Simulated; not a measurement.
# As2Te4, a composed functional: a self-consistent calculation at fixed positions

Program: an electronic-structure code (development build), plane waves with its own PAW datasets. The cell is a known structure type with other elements put in, then strained and with its atoms displaced. It was generated, and needn't be a real material.

## Input

Lengths are in Å, energies in eV and positions fractional. Keys for the starting density, mixing and convergence are left out.

```yaml
crystal:
  lattice:
    - [4.255936, 0.002793, -0.001195]
    - [0.96518, 6.646982, -0.000236]
    - [1.94807, 0.857319, 6.671535]
  atoms:
    - { symbol: As, position: [0.605576, 0.146266, 0.957731] }
    - { symbol: As, position: [0.364971, 0.904847, 0.039701] }
    - { symbol: Te, position: [0.444485, 0.251801, 0.646809] }
    - { symbol: Te, position: [0.55589, 0.769644, 0.337214] }
    - { symbol: Te, position: [0.141434, 0.333, 0.214052] }
    - { symbol: Te, position: [0.819396, 0.681837, 0.795083] }
kpoints:
  mp_grid: { grid: [5, 3, 3], shift: [0.0, 0.0, 0.0] }
magnetization:
  spin_polarized: false
scf:
  occupations: { method: fermi_dirac }
  lower_state_search: "off"
hamiltonian:
  pseudopotentials: { kind: paw }
  xc:
    exchange: { pbe: { weight: 1.0, kappa: 0.655, mu: 0.1457 } }
    correlation: lyp
basis:
  ecutwfc: 420
```

## Result

- Free energy: -37256.7781 eV per cell, -6209.4630 eV per atom (its zero depends on the PAW datasets)
- Energy extrapolated to zero smearing: -37256.6681 eV per cell
- Valence electrons: 94
- k-points at the start of the run: 23
- Spin: not polarised

Electrons near each atom are the smooth valence density's integral over a sphere (radii in Å: As 1.40, Te 1.40). The spheres may overlap, only waves up to 11 Å⁻¹ are summed, and the values aren't ionic charges.

| Atom | Electrons |
|---|---|
| As 1 | 14.73 |
| As 2 | 14.70 |
| Te 3 | 14.05 |
| Te 4 | 14.04 |
| Te 5 | 13.98 |
| Te 6 | 13.95 |

Long-wave Fourier components of the smooth valence density, as its integral over the cell times exp(-iG·r), in electrons:

| h k l | d, Å | Re | Im |
|---|---|---|---|
| 0 0 1 | 6.672 | 17.5 | -0.77 |
| 0 1 0 | 6.592 | 8.18 | -2.64 |
| 0 1 1 | 5.020 | 17.3 | -1.85 |
| 0 1 -1 | 4.417 | 10.0 | -0.04 |
| 1 0 0 | 4.066 | -26.6 | -0.05 |
| 1 0 1 | 3.961 | -17.3 | -2.61 |
| 1 1 1 | 3.698 | -26.0 | 0.28 |
| 1 1 0 | 3.635 | -31.2 | -0.96 |
| 0 0 2 | 3.336 | -6.53 | 0.56 |
| 1 -1 0 | 3.309 | -4.53 | -3.18 |
| 0 2 0 | 3.296 | -30.5 | 3.43 |
| 1 -1 1 | 3.156 | 11.4 | -1.13 |
| 0 1 2 | 3.142 | 0.78 | -3.44 |
| 1 0 -1 | 3.128 | 12.2 | 1.65 |

This state isn't known to be the ground state.
